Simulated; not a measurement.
# KAsF6, r2SCAN: a self-consistent calculation at fixed positions

Program: an electronic-structure code (development build), plane waves with its own PAW datasets. The cell is strained, with displaced atoms. It was generated, and needn't be a real material.

## Input

Lengths are in Å, energies in eV and positions fractional. Keys for the starting density, mixing and convergence are left out.

```yaml
crystal:
  lattice:
    - [3.687436, 2.125986, 2.417247]
    - [-3.754339, 2.212278, 2.443131]
    - [0.041279, -4.263318, 2.364615]
  atoms:
    - { symbol: K, position: [0.484774, 0.529152, 0.508605] }
    - { symbol: As, position: [0.015611, 0.996347, 0.004516] }
    - { symbol: F, position: [0.198168, 0.146088, 0.883679] }
    - { symbol: F, position: [0.890032, 0.253542, 0.284228] }
    - { symbol: F, position: [0.192059, 0.903222, 0.280836] }
    - { symbol: F, position: [0.765398, 0.725836, 0.025606] }
    - { symbol: F, position: [0.067376, 0.726458, 0.74473] }
    - { symbol: F, position: [0.75014, 0.05314, 0.720468] }
kpoints:
  mp_grid: { grid: [4, 4, 4], shift: [0.5, 0.5, 0.5] }
magnetization:
  spin_polarized: false
scf:
  occupations: { method: fermi_dirac, width: 0.0387 }
  lower_state_search: "off"
hamiltonian:
  pseudopotentials: { kind: paw }
  xc: r2scan
basis:
  ecutwfc: 500
```

## Result

- Free energy: -11263.3076 eV per cell, -1407.9135 eV per atom (its zero depends on the PAW datasets)
- Energy extrapolated to zero smearing: -11263.3076 eV per cell
- Valence electrons: 66
- k-points at the start of the run: 32
- Spin: not polarised

Electrons near each atom are the smooth valence density's integral over a sphere (radii in Å: K 1.40, As 1.40, F 0.96). The spheres may overlap, only waves up to 11 Å⁻¹ are summed, and the values aren't ionic charges.

| Atom | Electrons |
|---|---|
| K 1 | 7.81 |
| As 2 | 19.40 |
| F 3 | 7.50 |
| F 4 | 6.69 |
| F 5 | 6.85 |
| F 6 | 6.83 |
| F 7 | 6.84 |
| F 8 | 6.76 |

Long-wave Fourier components of the smooth valence density, as the integral over the cell of the density times exp(-iG·r), in electrons:

| h k l | d, Å | Re | Im |
|---|---|---|---|
| 0 1 0 | 4.873 | 18.5 | 4.40 |
| 1 0 0 | 4.791 | 21.0 | 0.59 |
| 0 0 1 | 4.755 | 12.2 | 3.50 |
| 0 1 -1 | 3.752 | 19.1 | 0.37 |
| 1 -1 0 | 3.720 | 17.2 | -3.68 |
| 1 0 -1 | 3.678 | 17.5 | 1.04 |
| 1 1 0 | 3.177 | 18.0 | -2.95 |
| 0 1 1 | 3.137 | 12.6 | 4.06 |
| 1 0 1 | 3.136 | 15.0 | -0.08 |
| 1 1 -1 | 2.960 | 9.59 | 2.00 |
| 1 -1 1 | 2.948 | 14.3 | -3.23 |
| 1 -1 -1 | 2.912 | 15.8 | -8.36 |
| 0 2 0 | 2.437 | 2.41 | -6.81 |
| 1 1 1 | 2.408 | -16.7 | -8.08 |

This state isn't known to be the ground state.
